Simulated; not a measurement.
# Ba3Zn2As4Hg, a composed functional: a self-consistent calculation at fixed positions

Program: an electronic-structure code (development build), plane waves with its own PAW datasets. The cell is a crystal's, with a point defect. It was generated, and needn't be a real material.

## Input

Lengths are in Å, energies in eV and positions fractional. Keys for the starting density, mixing and convergence are left out.

```yaml
crystal:
  lattice:
    - [0.040553, 4.460908, -0.193026]
    - [8.416029, -2.154184, 0.239095]
    - [2.72088, 0.310762, -6.647915]
  atoms:
    - { symbol: Ba, position: [0.143165, 0.290528, 0.418495] }
    - { symbol: Ba, position: [0.861715, 0.711384, 0.588767] }
    - { symbol: Ba, position: [0.01716, 0.01424, 0.985194] }
    - { symbol: Zn, position: [0.36055, 0.660355, 0.958073] }
    - { symbol: Zn, position: [0.65771, 0.339459, 0.029621] }
    - { symbol: As, position: [0.177203, 0.43265, 0.822412] }
    - { symbol: As, position: [0.803974, 0.597961, 0.168898] }
    - { symbol: As, position: [0.501747, 0.973088, 0.695336] }
    - { symbol: As, position: [0.527035, 0.018723, 0.319077] }
    - { symbol: Hg, position: [0.339281, 0.753565, 0.221491] }
kpoints:
  mp_grid: { grid: [4, 3, 3], shift: [0.0, 0.0, 0.0] }
magnetization:
  spin_polarized: false
scf:
  occupations: { method: fermi_dirac }
  lower_state_search: "off"
hamiltonian:
  pseudopotentials: { kind: paw }
  xc: { exchange: { b88: 0.39, pbe: 0.61 }, correlation: pbe }
basis:
  ecutwfc: 420
```

## Result

- Free energy: -57797.7578 eV per cell, -5779.7758 eV per atom (its zero depends on the PAW datasets)
- Energy extrapolated to zero smearing: -57797.6951 eV per cell
- Valence electrons: 134
- k-points at the start of the run: 19
- Spin: not polarised

Electrons near each atom are the smooth valence density's integral over a sphere (radii in Å: Ba 1.40, Zn 1.40, As 1.40, Hg 1.40). The spheres may overlap, only waves up to 11 Å⁻¹ are summed, and the values aren't ionic charges.

| Atom | Electrons |
|---|---|
| Ba 1 | 7.38 |
| Ba 2 | 7.44 |
| Ba 3 | 7.49 |
| Zn 4 | 11.60 |
| Zn 5 | 11.18 |
| As 6 | 14.14 |
| As 7 | 14.18 |
| As 8 | 14.10 |
| As 9 | 14.11 |
| Hg 10 | 18.93 |

Long-wave Fourier components of the smooth valence density, as its integral over the cell times exp(-iG·r), in electrons:

| h k l | d, Å | Re | Im |
|---|---|---|---|
| 0 1 0 | 7.861 | -3.81 | 20.9 |
| 0 0 1 | 6.674 | 21.4 | -14.9 |
| 0 1 1 | 6.351 | -7.36 | 2.46 |
| 0 1 -1 | 4.366 | -34.6 | 4.52 |
| 1 -1 0 | 4.297 | -29.4 | 11.5 |
| 1 0 0 | 4.263 | -22.0 | -10.5 |
| 0 2 1 | 4.100 | -17.7 | 16.2 |
| 0 2 0 | 3.930 | 7.18 | -1.22 |
| 1 0 1 | 3.930 | 7.78 | 6.57 |
| 1 -1 -1 | 3.640 | 14.8 | -9.09 |
| 1 -1 1 | 3.587 | -12.9 | 9.31 |
| 0 1 2 | 3.574 | 6.84 | -14.4 |
| 1 1 1 | 3.447 | 14.0 | -15.0 |
| 1 -2 0 | 3.417 | -12.9 | 11.0 |

This state isn't known to be the ground state.
